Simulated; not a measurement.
# Ba2NiO6W, r2SCAN: a self-consistent calculation at fixed positions

Program: an electronic-structure code (development build), plane waves with its own PAW datasets. The cell is a known structure type with other elements put in, at an estimated volume. It was generated, and needn't be a real material.

## Input

Lengths are in Å, energies in eV and positions fractional. Keys for the starting density, mixing and convergence are left out.

```yaml
crystal:
  lattice:
    - [0.0, 4.090253, 4.090253]
    - [4.090253, 0.0, 4.090253]
    - [4.090253, 4.090253, 0.0]
  atoms:
    - { symbol: Ba, position: [0.25, 0.25, 0.25] }
    - { symbol: Ba, position: [0.75, 0.75, 0.75] }
    - { symbol: Ni, position: [0.0, 0.0, 0.0], spin: 2.0 }
    - { symbol: O, position: [0.7375, 0.2625, 0.2625] }
    - { symbol: O, position: [0.2625, 0.7375, 0.2625] }
    - { symbol: O, position: [0.2625, 0.7375, 0.7375] }
    - { symbol: O, position: [0.7375, 0.2625, 0.7375] }
    - { symbol: O, position: [0.2625, 0.2625, 0.7375] }
    - { symbol: O, position: [0.7375, 0.7375, 0.2625] }
    - { symbol: W, position: [0.5, 0.5, 0.5], spin: 1.0 }
kpoints:
  mp_grid: { grid: [4, 4, 4], shift: [0.0, 0.0, 0.0] }
magnetization:
  spin_polarized: true
scf:
  occupations: { method: fermi_dirac }
hamiltonian:
  pseudopotentials: { kind: paw }
  xc: r2scan
basis:
  ecutwfc: 500
```

## Result

- Free energy: -31593.5269 eV per cell, -3159.3527 eV per atom (its zero depends on the PAW datasets)
- Energy extrapolated to zero smearing: -31593.5269 eV per cell
- Valence electrons: 88
- k-points at the start of the run: 8
- Spin: collinear
- Total spin moment of the cell: about 2.0 μB

Electrons near each atom are the smooth valence density's integral over a sphere (radii in Å: Ba 1.40, Ni 1.38, O 0.95, W 1.40). The spheres may overlap, only waves up to 11 Å⁻¹ are summed, and the values aren't ionic charges. The spin moments are the program's own, from other spheres that don't overlap.

| Atom | Electrons | Spin moment, μB |
|---|---|---|
| Ba 1 | 7.37 | 0.00 |
| Ba 2 | 7.37 | 0.00 |
| Ni 3 | 17.24 | 1.70 |
| O 4 | 5.74 | 0.04 |
| O 5 | 5.74 | 0.04 |
| O 6 | 5.74 | 0.04 |
| O 7 | 5.74 | 0.04 |
| O 8 | 5.74 | 0.04 |
| O 9 | 5.74 | 0.04 |
| W 10 | 13.28 | 0.01 |

Long-wave Fourier components of the smooth valence density, as its integral over the cell times exp(-iG·r), in electrons:

| h k l | d, Å | Re | Im |
|---|---|---|---|
| 0 0 1 | 4.723 | 2.90 | 0.00 |
| 0 1 0 | 4.723 | 2.90 | 0.00 |
| 1 0 0 | 4.723 | 2.90 | 0.00 |
| 1 1 1 | 4.723 | 2.90 | 0.00 |
| 0 1 1 | 4.090 | 24.3 | 0.00 |
| 1 0 1 | 4.090 | 24.3 | 0.00 |
| 1 1 0 | 4.090 | 24.3 | 0.00 |
| 1 2 1 | 2.892 | 17.7 | 0.00 |
| 2 1 1 | 2.892 | 17.7 | 0.00 |
| 0 1 -1 | 2.892 | 17.7 | 0.00 |
| 1 0 -1 | 2.892 | 17.7 | 0.00 |
| 1 1 2 | 2.892 | 17.7 | 0.00 |
| 1 -1 0 | 2.892 | 17.7 | 0.00 |
| 0 1 2 | 2.466 | 7.19 | 0.00 |

This state isn't known to be the ground state.
